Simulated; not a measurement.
# P2Rb2H4O8, r2SCAN: a self-consistent calculation at fixed positions

Program: an electronic-structure code (development build), plane waves with its own PAW datasets. The cell is strained, with displaced atoms. It was generated, and needn't be a real material.

## Input

Lengths are in Å, energies in eV and positions fractional. Keys for the starting density, mixing and convergence are left out.

```yaml
crystal:
  lattice:
    - [6.2011, 0.202644, 4.828655]
    - [0.071302, 6.266532, 0.179418]
    - [-1.547646, 0.113583, 4.77003]
  atoms:
    - { symbol: P, position: [0.257411, 0.772172, 0.321324] }
    - { symbol: P, position: [0.75429, 0.274426, 0.696988] }
    - { symbol: Rb, position: [0.261966, 0.256509, 0.781363] }
    - { symbol: Rb, position: [0.73693, 0.739943, 0.216121] }
    - { symbol: H, position: [0.426156, 0.751073, 0.766226] }
    - { symbol: H, position: [0.584981, 0.270597, 0.164515] }
    - { symbol: O, position: [0.381657, 0.756852, 0.017896] }
    - { symbol: O, position: [0.602685, 0.250018, 0.996112] }
    - { symbol: O, position: [0.326665, 0.743106, 0.528672] }
    - { symbol: O, position: [0.673272, 0.255316, 0.474941] }
    - { symbol: H, position: [0.00659, 0.4992, 0.469665] }
    - { symbol: H, position: [0.002112, 0.994119, 0.496704] }
    - { symbol: O, position: [0.128723, 0.544813, 0.272406] }
    - { symbol: O, position: [0.865188, 0.061259, 0.721218] }
    - { symbol: O, position: [0.867513, 0.434814, 0.705871] }
    - { symbol: O, position: [0.123855, 0.922123, 0.297037] }
kpoints:
  mp_grid: { grid: [3, 3, 4], shift: [0.0, 0.0, 0.5] }
magnetization:
  spin_polarized: false
scf:
  occupations: { method: methfessel_paxton, width: 0.1283 }
  lower_state_search: "off"
hamiltonian:
  pseudopotentials: { kind: paw }
  xc: r2scan
basis:
  ecutwfc: 500
```

## Result

- Free energy: -12690.1089 eV per cell, -793.1318 eV per atom (its zero depends on the PAW datasets)
- Energy extrapolated to zero smearing: -12690.1089 eV per cell
- Valence electrons: 80
- k-points at the start of the run: 18
- Spin: not polarised

Electrons near each atom are the smooth valence density's integral over a sphere (radii in Å: P 1.39, Rb 1.40, H 0.66, O 0.95). The spheres may overlap, only waves up to 11 Å⁻¹ are summed, and the values aren't ionic charges.

| Atom | Electrons |
|---|---|
| P 1 | 10.83 |
| P 2 | 10.66 |
| Rb 3 | 7.44 |
| Rb 4 | 7.44 |
| H 5 | 0.58 |
| H 6 | 1.50 |
| O 7 | 6.00 |
| O 8 | 6.22 |
| O 9 | 6.13 |
| O 10 | 5.96 |
| H 11 | 0.77 |
| H 12 | 0.70 |
| O 13 | 5.76 |
| O 14 | 5.91 |
| O 15 | 6.12 |
| O 16 | 6.12 |

Long-wave Fourier components of the smooth valence density, as the integral over the cell of the density times exp(-iG·r), in electrons:

| h k l | d, Å | Re | Im |
|---|---|---|---|
| 1 0 0 | 7.384 | 0.72 | 0.06 |
| 0 1 0 | 6.258 | -1.54 | -0.32 |
| 1 1 0 | 4.868 | 16.7 | -0.27 |
| 1 0 1 | 4.776 | -15.8 | -0.11 |
| 0 0 1 | 4.713 | -5.23 | -0.30 |
| 1 -1 0 | 4.685 | -16.8 | -0.72 |
| 1 1 1 | 3.903 | -2.75 | 1.79 |
| 0 1 1 | 3.821 | 20.5 | 0.11 |
| 0 1 -1 | 3.711 | -19.5 | -0.83 |
| 1 -1 1 | 3.698 | 1.15 | 0.56 |
| 2 0 0 | 3.692 | -18.2 | 0.19 |
| 2 0 1 | 3.550 | -16.2 | -1.31 |
| 1 0 -1 | 3.474 | -1.03 | -0.14 |
| 2 1 0 | 3.236 | -8.54 | 0.20 |

This state isn't known to be the ground state.
